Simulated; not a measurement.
# Eu2Ge2Se8Cd2, PBE: a self-consistent calculation at fixed positions

Program: an electronic-structure code (development build), plane waves with its own PAW datasets. The cell matches entry 7701945 of the Crystallography Open Database, at 1.030 times its volume per atom.

## Input

Lengths are in Å, energies in eV and positions fractional. Keys for the starting density, mixing and convergence are left out.

```yaml
crystal:
  lattice:
    - [-10.860692, 0.0, 0.0]
    - [0.0, -5.367217, 3.370577]
    - [0.0, 5.367217, 3.370577]
  atoms:
    - { symbol: Eu, position: [0.5, 0.64195, 0.64195] }
    - { symbol: Eu, position: [0.0, 0.64195, 0.64195] }
    - { symbol: Ge, position: [0.25, 0.93498, 0.37542] }
    - { symbol: Ge, position: [0.75, 0.37542, 0.93498] }
    - { symbol: Se, position: [0.25, 0.33542, 0.46238] }
    - { symbol: Se, position: [0.75, 0.46238, 0.33542] }
    - { symbol: Se, position: [0.42509, 0.71081, 0.17155] }
    - { symbol: Se, position: [0.57491, 0.17155, 0.71081] }
    - { symbol: Se, position: [0.07491, 0.71081, 0.17155] }
    - { symbol: Se, position: [0.92509, 0.17155, 0.71081] }
    - { symbol: Se, position: [0.75, 0.75185, 0.92877] }
    - { symbol: Se, position: [0.25, 0.92877, 0.75185] }
    - { symbol: Cd, position: [0.25, 0.3709, 0.03446] }
    - { symbol: Cd, position: [0.75, 0.03446, 0.3709] }
kpoints:
  mp_grid: { grid: [2, 3, 3], shift: [0.0, 0.0, 0.0] }
magnetization:
  spin_polarized: false
scf:
  occupations: { method: fermi_dirac }
  lower_state_search: "off"
hamiltonian:
  pseudopotentials: { kind: paw }
  xc: pbe
basis:
  ecutwfc: 420
```

## Result

- Free energy: -86382.8199 eV per cell, -6170.2014 eV per atom (its zero depends on the PAW datasets)
- Energy extrapolated to zero smearing: -86381.8682 eV per cell
- Valence electrons: 230
- k-points at the start of the run: 8
- Spin: not polarised

Electrons near each atom are the smooth valence density's integral over a sphere (radii in Å: Eu 1.40, Ge 1.40, Se 1.40, Cd 1.40). The spheres may overlap, only waves up to 11 Å⁻¹ are summed, and the values aren't ionic charges.

| Atom | Electrons |
|---|---|
| Eu 1 | 14.64 |
| Eu 2 | 14.64 |
| Ge 3 | 13.10 |
| Ge 4 | 13.10 |
| Se 5 | 15.03 |
| Se 6 | 15.03 |
| Se 7 | 15.01 |
| Se 8 | 15.01 |
| Se 9 | 15.01 |
| Se 10 | 15.01 |
| Se 11 | 15.07 |
| Se 12 | 15.07 |
| Cd 13 | 18.70 |
| Cd 14 | 18.70 |

Long-wave Fourier components of the smooth valence density, as its integral over the cell times exp(-iG·r), in electrons:

| h k l | d, Å | Re | Im |
|---|---|---|---|
| 0 0 1 | 5.709 | -11.5 | 8.76 |
| 0 1 0 | 5.709 | -11.5 | 8.76 |
| 2 0 0 | 5.430 | -54.7 | 0.00 |
| 0 1 -1 | 5.367 | -35.5 | 0.00 |
| 1 0 1 | 5.053 | -11.1 | 0.58 |
| 1 0 -1 | 5.053 | 11.1 | 0.58 |
| 1 1 0 | 5.053 | 11.1 | -0.58 |
| 1 -1 0 | 5.053 | -11.1 | -0.58 |
| 1 1 -1 | 4.812 | -19.0 | 0.00 |
| 1 -1 1 | 4.812 | 19.0 | 0.00 |
| 2 0 1 | 3.935 | -10.8 | 33.3 |
| 2 0 -1 | 3.935 | -10.8 | -33.3 |
| 2 1 0 | 3.935 | -10.8 | 33.3 |
| 2 -1 0 | 3.935 | -10.8 | -33.3 |

This state isn't known to be the ground state.
